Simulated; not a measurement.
# K2C2F4, PBEsol: a self-consistent calculation at fixed positions

Program: an electronic-structure code (development build), plane waves with its own PAW datasets. The cell is a known structure type with other elements put in, at an estimated volume, with no exact symmetry. It was generated, and needn't be a real material.

## Input

Lengths are in Å, energies in eV and positions fractional. Keys for the starting density, mixing and convergence are left out.

```yaml
crystal:
  lattice:
    - [-2.88817691, 2.90543001, 3.55942202]
    - [2.65728298, -2.85379941, 3.32419169]
    - [3.04098045, 3.00660194, -3.51643405]
  atoms:
    - { symbol: K, position: [0.264474, 0.270887, 0.020439] }
    - { symbol: K, position: [0.747225, 0.755414, 0.00893] }
    - { symbol: C, position: [0.47947, 0.976511, 0.479542] }
    - { symbol: C, position: [0.991079, 0.487565, 0.48165] }
    - { symbol: F, position: [0.645218, 0.148767, 0.795159] }
    - { symbol: F, position: [0.156502, 0.366699, 0.511145] }
    - { symbol: F, position: [0.36508, 0.856911, 0.204595] }
    - { symbol: F, position: [0.854502, 0.639857, 0.483437] }
kpoints:
  mp_grid: { grid: [4, 4, 4], shift: [0.0, 0.0, 0.0] }
magnetization:
  spin_polarized: false
scf:
  occupations: { method: gaussian, width: 0.0934 }
  lower_state_search: "off"
hamiltonian:
  pseudopotentials: { kind: paw }
  xc: pbesol
basis:
  ecutwfc: 420
```

## Result

- Free energy: -6707.9329 eV per cell, -838.4916 eV per atom (its zero depends on the PAW datasets)
- Energy extrapolated to zero smearing: -6707.9084 eV per cell
- Valence electrons: 54
- k-points at the start of the run: 36
- Spin: not polarised

Electrons near each atom are the smooth valence density's integral over a sphere (radii in Å: K 1.40, C 1.06, F 0.96). The spheres may overlap, only waves up to 11 Å⁻¹ are summed, and the values aren't ionic charges.

| Atom | Electrons |
|---|---|
| K 1 | 7.88 |
| K 2 | 7.88 |
| C 3 | 5.66 |
| C 4 | 6.65 |
| F 5 | 6.86 |
| F 6 | 7.07 |
| F 7 | 7.07 |
| F 8 | 7.08 |

Long-wave Fourier components of the smooth valence density, as its integral over the cell times exp(-iG·r), in electrons:

| h k l | d, Å | Re | Im |
|---|---|---|---|
| 1 0 -1 | 4.533 | -1.22 | 0.52 |
| 1 0 0 | 4.518 | -1.47 | -0.07 |
| 0 1 -1 | 4.440 | -0.35 | -0.44 |
| 0 1 0 | 4.240 | -1.10 | 0.16 |
| 0 0 1 | 4.208 | -1.88 | -2.16 |
| 1 -1 0 | 3.990 | -2.61 | 0.86 |
| 1 1 -1 | 3.436 | 16.0 | -0.36 |
| 1 -1 1 | 2.953 | 8.19 | 0.10 |
| 1 -1 -1 | 2.841 | 8.59 | 0.69 |
| 1 1 -2 | 2.712 | -19.3 | 0.00 |
| 2 0 -1 | 2.683 | -20.2 | -0.21 |
| 1 1 0 | 2.614 | -19.4 | 0.44 |
| 0 2 -1 | 2.530 | -19.0 | 0.22 |
| 0 1 -2 | 2.510 | -13.5 | 0.71 |

This state isn't known to be the ground state.
